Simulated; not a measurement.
# Ag3STi, HSE06: a self-consistent calculation at fixed positions

Program: an electronic-structure code (development build), plane waves with its own PAW datasets. The cell is a known structure type with other elements put in, at an estimated volume. It was generated, and needn't be a real material.

## Input

Lengths are in Å, energies in eV and positions fractional. Keys for the starting density, mixing and convergence are left out.

```yaml
crystal:
  lattice:
    - [4.51436158, 0.0, 0.0]
    - [0.0, 4.51436158, 0.0]
    - [0.0, 0.0, 4.51436158]
  atoms:
    - { symbol: Ag, position: [0.5, 0.5, 0.0], spin: 0.0 }
    - { symbol: Ag, position: [0.0, 0.5, 0.5], spin: 0.0 }
    - { symbol: Ag, position: [0.5, 0.0, 0.5], spin: 0.0 }
    - { symbol: S, position: [0.5, 0.5, 0.5], spin: 0.0 }
    - { symbol: Ti, position: [0.0, 0.0, 0.0], spin: 1.0 }
kpoints:
  mp_grid: { grid: [2, 2, 2], shift: [0, 0, 0] }
magnetization:
  spin_polarized: true
scf:
  occupations: { method: fermi_dirac }
hamiltonian:
  pseudopotentials: { kind: paw }
  xc: hse06
basis:
  ecutwfc: 420
```

## Result

The hybrid ran on the mesh above. Its free energy and density were then corrected to a 4×4×4 mesh, by adding the change that a PBE run showed between the two meshes.

- Free energy: -26179.3643 eV per cell, -5235.8729 eV per atom (its zero depends on the PAW datasets)
- Valence electrons: 75
- Spin: collinear
- Total spin moment of the cell: about 1.9 μB

Electrons near each atom are the smooth valence density's integral over a sphere (radii in Å: Ag 1.40, S 1.32, Ti 1.40). The spheres may overlap, only waves up to 11 Å⁻¹ are summed, and the values aren't ionic charges. The spin moments are the program's own, from other spheres that don't overlap.

| Atom | Electrons | Spin moment, μB |
|---|---|---|
| Ag 1 | 18.38 | 0.00 |
| Ag 2 | 18.39 | 0.01 |
| Ag 3 | 18.38 | 0.00 |
| S 4 | 6.11 | -0.01 |
| Ti 5 | 10.48 | 1.66 |

Long-wave Fourier components of the smooth valence density, as its integral over the cell times exp(-iG·r), in electrons:

| h k l | d, Å | Re | Im |
|---|---|---|---|
| 0 0 1 | 4.514 | -10.4 | 0.00 |
| 0 1 0 | 4.514 | -10.4 | 0.00 |
| 1 0 0 | 4.514 | -10.5 | 0.00 |
| 0 1 1 | 3.192 | -2.79 | 0.00 |
| 0 1 -1 | 3.192 | -2.77 | 0.00 |
| 1 0 1 | 3.192 | -2.77 | 0.00 |
| 1 0 -1 | 3.192 | -2.78 | 0.00 |
| 1 1 0 | 3.192 | -2.77 | 0.00 |
| 1 -1 0 | 3.192 | -2.78 | 0.00 |
| 1 1 1 | 2.606 | 38.3 | 0.00 |
| 1 1 -1 | 2.606 | 38.3 | 0.00 |
| 1 -1 1 | 2.606 | 38.3 | 0.00 |
| 1 -1 -1 | 2.606 | 38.3 | 0.00 |
| 0 0 2 | 2.257 | 36.2 | 0.00 |

This state isn't known to be the ground state. A hybrid can settle in a wrong state on a partly filled d or f shell, so these values are doubtful.
